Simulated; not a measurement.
# Li4Fe2Ge2O8, a composed functional: a self-consistent calculation at fixed positions

Program: an electronic-structure code (development build), plane waves with its own PAW datasets. The cell is a known structure type with other elements put in, then strained and with its atoms displaced. It was generated, and needn't be a real material.

## Input

Lengths are in Å, energies in eV and positions fractional. Keys for the starting density, mixing and convergence are left out.

```yaml
crystal:
  lattice:
    - [6.389242, -0.057807, 0.033332]
    - [-0.049278, 5.499998, -0.053864]
    - [0.0264, -0.050046, 5.042613]
  atoms:
    - { symbol: Li, position: [0.237536, 0.333248, 0.00759] }
    - { symbol: Li, position: [0.24772, 0.685436, 0.515506] }
    - { symbol: Li, position: [0.740085, 0.323716, 0.025078] }
    - { symbol: Li, position: [0.739767, 0.672716, 0.504352] }
    - { symbol: Fe, position: [0.497219, 0.846751, 0.999398] }
    - { symbol: Fe, position: [0.018323, 0.158112, 0.481433] }
    - { symbol: Ge, position: [0.001557, 0.842981, 0.006707] }
    - { symbol: Ge, position: [0.502021, 0.160447, 0.496024] }
    - { symbol: O, position: [0.222855, 0.693889, 0.907326] }
    - { symbol: O, position: [0.25807, 0.312649, 0.400468] }
    - { symbol: O, position: [0.782585, 0.666929, 0.916821] }
    - { symbol: O, position: [0.723886, 0.295506, 0.414784] }
    - { symbol: O, position: [0.989186, 0.138034, 0.887294] }
    - { symbol: O, position: [0.504587, 0.86723, 0.423337] }
    - { symbol: O, position: [0.514189, 0.167403, 0.864685] }
    - { symbol: O, position: [0.99258, 0.824673, 0.353637] }
kpoints:
  mp_grid: { grid: [3, 4, 4], shift: [0.0, 0.5, 0.5] }
magnetization:
  spin_polarized: false
scf:
  occupations: { method: fermi_dirac }
  lower_state_search: "off"
hamiltonian:
  pseudopotentials: { kind: paw }
  xc:
    exchange: { pbe: { weight: 1.0, kappa: 0.497, mu: 0.1679 } }
    correlation: lda
basis:
  ecutwfc: 420
```

## Result

- Free energy: -22961.3841 eV per cell, -1435.0865 eV per atom (its zero depends on the PAW datasets)
- Energy extrapolated to zero smearing: -22961.1223 eV per cell
- Valence electrons: 120
- k-points at the start of the run: 24
- Spin: not polarised

Electrons near each atom are the smooth valence density's integral over a sphere (radii in Å: Li 1.40, Fe 1.40, Ge 1.40, O 0.95). The spheres may overlap, only waves up to 11 Å⁻¹ are summed, and the values aren't ionic charges.

| Atom | Electrons |
|---|---|
| Li 1 | 3.34 |
| Li 2 | 3.44 |
| Li 3 | 3.75 |
| Li 4 | 3.45 |
| Fe 5 | 15.76 |
| Fe 6 | 16.16 |
| Ge 7 | 15.27 |
| Ge 8 | 15.35 |
| O 9 | 5.81 |
| O 10 | 5.76 |
| O 11 | 5.75 |
| O 12 | 5.85 |
| O 13 | 5.76 |
| O 14 | 5.86 |
| O 15 | 5.75 |
| O 16 | 5.79 |

Long-wave Fourier components of the smooth valence density, as its integral over the cell times exp(-iG·r), in electrons:

| h k l | d, Å | Re | Im |
|---|---|---|---|
| 1 0 0 | 6.388 | 0.74 | -0.59 |
| 0 1 0 | 5.498 | 28.7 | -0.69 |
| 0 0 1 | 5.042 | -0.10 | -1.96 |
| 1 -1 0 | 4.205 | -1.25 | -1.48 |
| 1 1 0 | 4.131 | -0.83 | 0.26 |
| 1 0 1 | 3.977 | 0.44 | -1.17 |
| 1 0 -1 | 3.938 | 0.91 | 3.57 |
| 0 1 -1 | 3.753 | -0.16 | 35.8 |
| 0 1 1 | 3.680 | -1.35 | 33.8 |
| 1 -1 1 | 3.264 | -2.76 | -3.91 |
| 1 1 -1 | 3.208 | 0.16 | 1.05 |
| 1 -1 -1 | 3.195 | -3.00 | 1.61 |
| 2 0 0 | 3.194 | 35.7 | -4.36 |
| 1 1 1 | 3.183 | 0.96 | 0.92 |

This state isn't known to be the ground state.
